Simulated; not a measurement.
# Er4F12, PBE +U: a self-consistent calculation at fixed positions

Program: an electronic-structure code (development build), plane waves with its own PAW datasets. The cell is strained, with displaced atoms. It was generated, and needn't be a real material.

## Input

Lengths are in Å, energies in eV and positions fractional. Keys for the starting density, mixing and convergence are left out.

```yaml
crystal:
  lattice:
    - [6.425717, -0.075662, 0.033968]
    - [-0.081545, 6.331536, 0.002051]
    - [0.023417, 0.001312, 4.390846]
  atoms:
    - { symbol: Er, position: [0.386491, 0.266543, 0.051978] }
    - { symbol: Er, position: [0.126872, 0.739429, 0.57478] }
    - { symbol: Er, position: [0.895234, 0.26268, 0.386878] }
    - { symbol: Er, position: [0.599285, 0.738599, 0.901927] }
    - { symbol: F, position: [0.539869, 0.21429, 0.575643] }
    - { symbol: F, position: [0.970725, 0.745506, 0.063439] }
    - { symbol: F, position: [0.01839, 0.282466, 0.925544] }
    - { symbol: F, position: [0.443832, 0.779924, 0.396983] }
    - { symbol: F, position: [0.17195, 0.05631, 0.373252] }
    - { symbol: F, position: [0.33818, 0.917832, 0.917504] }
    - { symbol: F, position: [0.66488, 0.421998, 0.133789] }
    - { symbol: F, position: [0.804805, 0.633734, 0.590198] }
    - { symbol: F, position: [0.817929, 0.948589, 0.612723] }
    - { symbol: F, position: [0.66781, 0.025865, 0.151362] }
    - { symbol: F, position: [0.354176, 0.562128, 0.882736] }
    - { symbol: F, position: [0.155797, 0.423989, 0.377803] }
  symmetry: { detect: false, time_reversal: true }
kpoints:
  mp_grid: { grid: [3, 3, 4], shift: [0.5, 0.5, 0.0] }
magnetization:
  spin_polarized: true
scf:
  occupations: { method: fermi_dirac }
  lower_state_search: "off"
hamiltonian:
  pseudopotentials: { kind: paw }
  xc: pbe
  hubbard:
    projectors: all-electron-ortho-atomic
    sites: [{ species: Er, l: f, u_eff: 4.93 }]
basis:
  ecutwfc: 420
```

## Result

- Free energy: -58071.5886 eV per cell, -3629.4743 eV per atom (its zero depends on the PAW datasets)
- Energy extrapolated to zero smearing: -58071.5886 eV per cell
- Valence electrons: 172
- k-points at the start of the run: 19
- Spin: collinear
- Total spin moment of the cell: about 0.0 μB

Electrons near each atom are the smooth valence density's integral over a sphere (radii in Å: Er 1.40, F 0.96). The spheres may overlap, only waves up to 11 Å⁻¹ are summed, and the values aren't ionic charges. The spin moments are the program's own, from other spheres that don't overlap.

| Atom | Electrons | Spin moment, μB |
|---|---|---|
| Er 1 | 20.02 | -2.93 |
| Er 2 | 19.96 | 2.95 |
| Er 3 | 20.18 | -2.90 |
| Er 4 | 20.47 | 2.89 |
| F 5 | 6.72 | 0.00 |
| F 6 | 6.72 | 0.00 |
| F 7 | 6.75 | 0.00 |
| F 8 | 6.76 | 0.00 |
| F 9 | 6.78 | 0.00 |
| F 10 | 6.82 | 0.00 |
| F 11 | 6.84 | 0.00 |
| F 12 | 6.84 | 0.01 |
| F 13 | 6.78 | 0.00 |
| F 14 | 6.78 | 0.00 |
| F 15 | 6.92 | 0.00 |
| F 16 | 6.88 | 0.00 |

Long-wave Fourier components of the smooth valence density, as the integral over the cell of the density times exp(-iG·r), in electrons:

| h k l | d, Å | Re | Im |
|---|---|---|---|
| 1 0 0 | 6.424 | -3.45 | -1.88 |
| 0 1 0 | 6.330 | -2.21 | 3.69 |
| 1 -1 0 | 4.566 | -3.15 | 5.76 |
| 1 1 0 | 4.454 | -1.54 | -1.70 |
| 0 0 1 | 4.391 | 1.75 | -3.38 |
| 1 0 1 | 3.643 | -36.8 | -8.52 |
| 0 1 1 | 3.609 | -38.2 | -4.39 |
| 1 0 -1 | 3.607 | -39.7 | 4.80 |
| 0 1 -1 | 3.606 | 28.9 | -2.18 |
| 2 0 0 | 3.212 | 7.52 | 0.49 |
| 1 -1 1 | 3.176 | 28.4 | 6.67 |
| 0 2 0 | 3.165 | -53.0 | 5.33 |
| 1 -1 -1 | 3.154 | 27.3 | -5.53 |
| 1 1 1 | 3.139 | -25.3 | -3.41 |

This state isn't known to be the ground state. An open f shell has many self-consistent states, and a run often ends in a higher one.
